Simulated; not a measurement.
# O7Mg2Au2, r2SCAN: a self-consistent calculation at fixed positions

Program: an electronic-structure code (development build), plane waves with its own PAW datasets. The cell is a known structure type with other elements put in, at an estimated volume. It was generated, and needn't be a real material.

## Input

Lengths are in Å, energies in eV and positions fractional. Keys for the starting density, mixing and convergence are left out.

```yaml
crystal:
  lattice:
    - [3.295735, 4.204728, 0.0]
    - [3.295735, -4.204728, 0.0]
    - [1.114334, 0.0, -4.442905]
  atoms:
    - { symbol: O, position: [0.0, 0.0, 0.0] }
    - { symbol: O, position: [0.388, 0.078, 0.29] }
    - { symbol: O, position: [0.922, 0.612, 0.71] }
    - { symbol: O, position: [0.612, 0.922, 0.71] }
    - { symbol: O, position: [0.078, 0.388, 0.29] }
    - { symbol: Mg, position: [0.306, 0.694, 0.5] }
    - { symbol: Mg, position: [0.694, 0.306, 0.5] }
    - { symbol: Au, position: [0.217, 0.217, 0.105] }
    - { symbol: Au, position: [0.783, 0.783, 0.895] }
    - { symbol: O, position: [0.405, 0.405, 0.778] }
    - { symbol: O, position: [0.595, 0.595, 0.222] }
kpoints:
  mp_grid: { grid: [4, 4, 4], shift: [0.5, 0.5, 0.0] }
magnetization:
  spin_polarized: false
scf:
  occupations: { method: fermi_dirac, width: 0.0174 }
  lower_state_search: "off"
hamiltonian:
  pseudopotentials: { kind: paw }
  xc: r2scan
basis:
  ecutwfc: 500
```

## Result

- Free energy: -34126.7933 eV per cell, -3102.4358 eV per atom (its zero depends on the PAW datasets)
- Energy extrapolated to zero smearing: -34126.7930 eV per cell
- Valence electrons: 100
- k-points at the start of the run: 22
- Spin: not polarised

Electrons near each atom are the smooth valence density's integral over a sphere (radii in Å: O 0.95, Mg 1.40, Au 1.40). The spheres may overlap, only waves up to 11 Å⁻¹ are summed, and the values aren't ionic charges.

| Atom | Electrons |
|---|---|
| O 1 | 6.54 |
| O 2 | 6.21 |
| O 3 | 6.21 |
| O 4 | 6.21 |
| O 5 | 6.21 |
| Mg 6 | 9.52 |
| Mg 7 | 9.52 |
| Au 8 | 21.80 |
| Au 9 | 21.80 |
| O 10 | 6.00 |
| O 11 | 6.00 |

Long-wave Fourier components of the smooth valence density, as its integral over the cell times exp(-iG·r), in electrons:

| h k l | d, Å | Re | Im |
|---|---|---|---|
| 0 1 0 | 5.090 | -1.94 | 0.00 |
| 1 0 0 | 5.090 | -1.94 | 0.00 |
| 0 0 1 | 4.443 | 8.46 | 0.00 |
| 1 -1 0 | 4.205 | 24.3 | 0.00 |
| 0 1 1 | 3.723 | -8.35 | 0.00 |
| 1 0 1 | 3.723 | -8.35 | 0.00 |
| 1 1 0 | 3.197 | -17.6 | 0.00 |
| 0 1 -1 | 3.066 | 30.4 | 0.00 |
| 1 0 -1 | 3.066 | 30.4 | 0.00 |
| 1 -1 1 | 3.054 | 37.0 | 0.00 |
| 1 -1 -1 | 3.054 | 37.0 | 0.00 |
| 1 1 1 | 2.958 | -38.4 | 0.00 |
| 1 -2 0 | 2.567 | 11.2 | 0.00 |
| 2 -1 0 | 2.567 | 11.2 | 0.00 |

This state isn't known to be the ground state.
